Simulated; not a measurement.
# PtBa2, a composed functional: a self-consistent calculation at fixed positions

Program: an electronic-structure code (development build), plane waves with its own PAW datasets. The cell is a crystal's, with a point defect. It was generated, and needn't be a real material.

## Input

Lengths are in Å, energies in eV and positions fractional. Keys for the starting density, mixing and convergence are left out.

```yaml
crystal:
  lattice:
    - [2.481678, 4.27425, -0.001938]
    - [-2.447593, 4.254571, 0.037367]
    - [-0.042127, 0.021924, 5.221142]
  atoms:
    - { symbol: Pt, position: [0.997718, 0.014686, 0.476906] }
    - { symbol: Ba, position: [0.295906, 0.370481, 0.278442] }
    - { symbol: Ba, position: [0.639873, 0.649167, 0.754509] }
kpoints:
  mp_grid: { grid: [4, 4, 4], shift: [0.5, 0.0, 0.0] }
magnetization:
  spin_polarized: false
scf:
  occupations: { method: fermi_dirac }
  lower_state_search: "off"
hamiltonian:
  pseudopotentials: { kind: paw }
  xc: { exchange: { pbe: 0.71, rpw86: 0.29 }, correlation: pbesol }
basis:
  ecutwfc: 420
```

## Result

- Free energy: -24515.6820 eV per cell, -8171.8940 eV per atom (its zero depends on the PAW datasets)
- Energy extrapolated to zero smearing: -24515.6482 eV per cell
- Valence electrons: 38
- k-points at the start of the run: 32
- Spin: not polarised

Electrons near each atom are the smooth valence density's integral over a sphere (radii in Å: Pt 1.40, Ba 1.40). The spheres may overlap, only waves up to 11 Å⁻¹ are summed, and the values aren't ionic charges.

| Atom | Electrons |
|---|---|
| Pt 1 | 16.99 |
| Ba 2 | 7.47 |
| Ba 3 | 7.42 |

Long-wave Fourier components of the smooth valence density, as the integral over the cell of the density times exp(-iG·r), in electrons:

| h k l | d, Å | Re | Im |
|---|---|---|---|
| 0 0 1 | 5.221 | -16.1 | -2.11 |
| 1 0 0 | 4.282 | 8.99 | -0.87 |
| 1 1 0 | 4.264 | 9.91 | -1.67 |
| 0 1 0 | 4.252 | 6.93 | -0.87 |
| 1 0 -1 | 3.327 | -4.71 | 3.78 |
| 0 1 1 | 3.327 | -17.6 | 0.34 |
| 1 1 1 | 3.316 | -4.14 | -0.50 |
| 1 0 1 | 3.295 | -18.4 | -2.49 |
| 1 1 -1 | 3.289 | -18.4 | 0.90 |
| 0 1 -1 | 3.268 | -4.94 | 3.01 |
| 0 0 2 | 2.610 | 3.91 | 3.71 |
| 2 1 0 | 2.471 | 12.9 | 0.89 |
| 1 -1 0 | 2.464 | 12.8 | 2.03 |
| 1 2 0 | 2.454 | 12.6 | -1.15 |

This state isn't known to be the ground state.
